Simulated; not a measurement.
# Ba2Ru2S4, r2SCAN +U: a self-consistent calculation at fixed positions

Program: an electronic-structure code (development build), plane waves with its own PAW datasets. The cell is a known structure type with other elements put in, at an estimated volume. It was generated, and needn't be a real material.

## Input

Lengths are in Å, energies in eV and positions fractional. Keys for the starting density, mixing and convergence are left out.

```yaml
crystal:
  lattice:
    - [4.65836642, 0.0, 0.0]
    - [0.0, 9.10383159, 0.0]
    - [-0.03494028, 0.0, 4.65517747]
  atoms:
    - { symbol: Ba, position: [0.75, 0.1976, 0.75] }
    - { symbol: Ba, position: [0.25, 0.8024, 0.25] }
    - { symbol: Ru, position: [0.75, 0.5938, 0.75] }
    - { symbol: Ru, position: [0.25, 0.4062, 0.25] }
    - { symbol: S, position: [0.75, 0.849, 0.75] }
    - { symbol: S, position: [0.25, 0.151, 0.25] }
    - { symbol: S, position: [0.75, 0.5, 0.25] }
    - { symbol: S, position: [0.25, 0.5, 0.75] }
kpoints:
  mp_grid: { grid: [4, 2, 4], shift: [0.0, 0.5, 0.5] }
magnetization:
  spin_polarized: false
scf:
  occupations: { method: fermi_dirac }
  lower_state_search: "off"
hamiltonian:
  pseudopotentials: { kind: paw }
  xc: r2scan
  hubbard:
    projectors: all-electron-ortho-atomic
    sites: [{ species: Ru, l: d, u_eff: 0.73 }]
basis:
  ecutwfc: 500
```

## Result

- Free energy: -27341.6119 eV per cell, -3417.7015 eV per atom (its zero depends on the PAW datasets)
- Energy extrapolated to zero smearing: -27341.4922 eV per cell
- Valence electrons: 76
- k-points at the start of the run: 8
- Spin: not polarised

Electrons near each atom are the smooth valence density's integral over a sphere (radii in Å: Ba 1.40, Ru 1.40, S 1.32). The spheres may overlap, only waves up to 11 Å⁻¹ are summed, and the values aren't ionic charges.

| Atom | Electrons |
|---|---|
| Ba 1 | 7.32 |
| Ba 2 | 7.32 |
| Ru 3 | 15.16 |
| Ru 4 | 15.16 |
| S 5 | 5.38 |
| S 6 | 5.38 |
| S 7 | 5.43 |
| S 8 | 5.43 |

Eigenvalues of the Hubbard occupation matrices (for one spin):

- Ru 3 4d: 0.46 0.65 0.81 0.82 0.94
- Ru 4 4d: 0.46 0.65 0.81 0.82 0.94

Long-wave Fourier components of the smooth valence density, as its integral over the cell times exp(-iG·r), in electrons:

| h k l | d, Å | Re | Im |
|---|---|---|---|
| 0 1 0 | 9.104 | -23.9 | 0.00 |
| 0 2 0 | 4.552 | 5.99 | 0.00 |
| 1 1 0 | 4.147 | -9.85 | 0.00 |
| 1 -1 0 | 4.147 | 9.85 | 0.00 |
| 0 1 1 | 4.145 | -9.84 | 0.00 |
| 0 1 -1 | 4.145 | 9.84 | 0.00 |
| 1 0 -1 | 3.305 | 29.1 | 0.00 |
| 1 0 1 | 3.280 | -28.9 | 0.00 |
| 1 2 0 | 3.256 | 18.1 | 0.00 |
| 1 -2 0 | 3.256 | -18.1 | 0.00 |
| 0 2 1 | 3.255 | 18.1 | 0.00 |
| 0 2 -1 | 3.255 | -18.1 | 0.00 |
| 1 1 -1 | 3.107 | -5.43 | 0.00 |
| 1 -1 -1 | 3.107 | -5.43 | 0.00 |

This state isn't known to be the ground state.
